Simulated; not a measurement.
# Bi4Pb2CdS9, a composed functional: a self-consistent calculation at fixed positions

Program: an electronic-structure code (development build), plane waves with its own PAW datasets. The cell is strained, with displaced atoms. It was generated, and needn't be a real material.

## Input

Lengths are in Å, energies in eV and positions fractional. Keys for the starting density, mixing and convergence are left out.

```yaml
crystal:
  lattice:
    - [-0.039113, 3.937071, -0.005434]
    - [6.565099, -2.032679, 0.167774]
    - [2.209719, -0.005101, -14.932797]
  atoms:
    - { symbol: Bi, position: [0.77753, 0.494705, 0.888307] }
    - { symbol: Bi, position: [0.225178, 0.50381, 0.1131] }
    - { symbol: Bi, position: [0.3405, 0.683015, 0.56687] }
    - { symbol: Bi, position: [0.638066, 0.289076, 0.415614] }
    - { symbol: Pb, position: [0.057395, 0.081189, 0.688955] }
    - { symbol: Pb, position: [0.944128, 0.915952, 0.317509] }
    - { symbol: Cd, position: [0.017676, 0.004969, 3.3e-05] }
    - { symbol: S, position: [0.653314, 0.310019, 0.037363] }
    - { symbol: S, position: [0.353403, 0.74519, 0.961087] }
    - { symbol: S, position: [0.103873, 0.235635, 0.84006] }
    - { symbol: S, position: [0.856722, 0.774881, 0.156397] }
    - { symbol: S, position: [0.971993, 0.99185, 0.486765] }
    - { symbol: S, position: [0.717815, 0.419269, 0.61551] }
    - { symbol: S, position: [0.323795, 0.605832, 0.383817] }
    - { symbol: S, position: [0.440767, 0.835241, 0.718455] }
    - { symbol: S, position: [0.637463, 0.208599, 0.2762] }
kpoints:
  mp_grid: { grid: [5, 3, 2], shift: [0.5, 0.0, 0.0] }
magnetization:
  spin_polarized: false
scf:
  occupations: { method: fermi_dirac, width: 0.0388 }
  lower_state_search: "off"
hamiltonian:
  pseudopotentials: { kind: paw }
  xc: { exchange: { rpw86: 0.87, b88: 0.13 }, correlation: pbe }
basis:
  ecutwfc: 420
```

## Result

- Free energy: -90412.7835 eV per cell, -5650.7990 eV per atom (its zero depends on the PAW datasets)
- Energy extrapolated to zero smearing: -90412.7835 eV per cell
- Valence electrons: 162
- k-points at the start of the run: 16
- Spin: not polarised

Electrons near each atom are the smooth valence density's integral over a sphere (radii in Å: Bi 1.40, Pb 1.40, Cd 1.40, S 1.32). The spheres may overlap, only waves up to 11 Å⁻¹ are summed, and the values aren't ionic charges.

| Atom | Electrons |
|---|---|
| Bi 1 | 12.76 |
| Bi 2 | 12.72 |
| Bi 3 | 12.73 |
| Bi 4 | 12.88 |
| Pb 5 | 12.07 |
| Pb 6 | 12.03 |
| Cd 7 | 18.63 |
| S 8 | 5.50 |
| S 9 | 5.37 |
| S 10 | 5.34 |
| S 11 | 5.31 |
| S 12 | 5.35 |
| S 13 | 5.31 |
| S 14 | 5.31 |
| S 15 | 5.43 |
| S 16 | 5.55 |

Long-wave Fourier components of the smooth valence density, as its integral over the cell times exp(-iG·r), in electrons:

| h k l | d, Å | Re | Im |
|---|---|---|---|
| 0 0 1 | 14.984 | 6.24 | -1.71 |
| 0 0 2 | 7.492 | 22.4 | 2.85 |
| 0 1 0 | 6.498 | 4.87 | -0.45 |
| 0 1 1 | 6.245 | -1.32 | -0.76 |
| 0 1 -1 | 5.714 | -3.34 | -1.62 |
| 0 1 2 | 5.234 | 6.83 | 5.08 |
| 0 0 3 | 4.995 | 25.2 | -2.66 |
| 0 1 -2 | 4.638 | -17.1 | -0.11 |
| 0 1 3 | 4.215 | 19.9 | -6.69 |
| 1 -1 0 | 3.788 | 15.0 | 0.13 |
| 1 0 0 | 3.747 | 20.2 | 0.56 |
| 0 1 -3 | 3.746 | 48.1 | 0.97 |
| 0 0 4 | 3.746 | -8.62 | 0.39 |
| 1 -1 -1 | 3.702 | 13.9 | -2.40 |

This state isn't known to be the ground state.
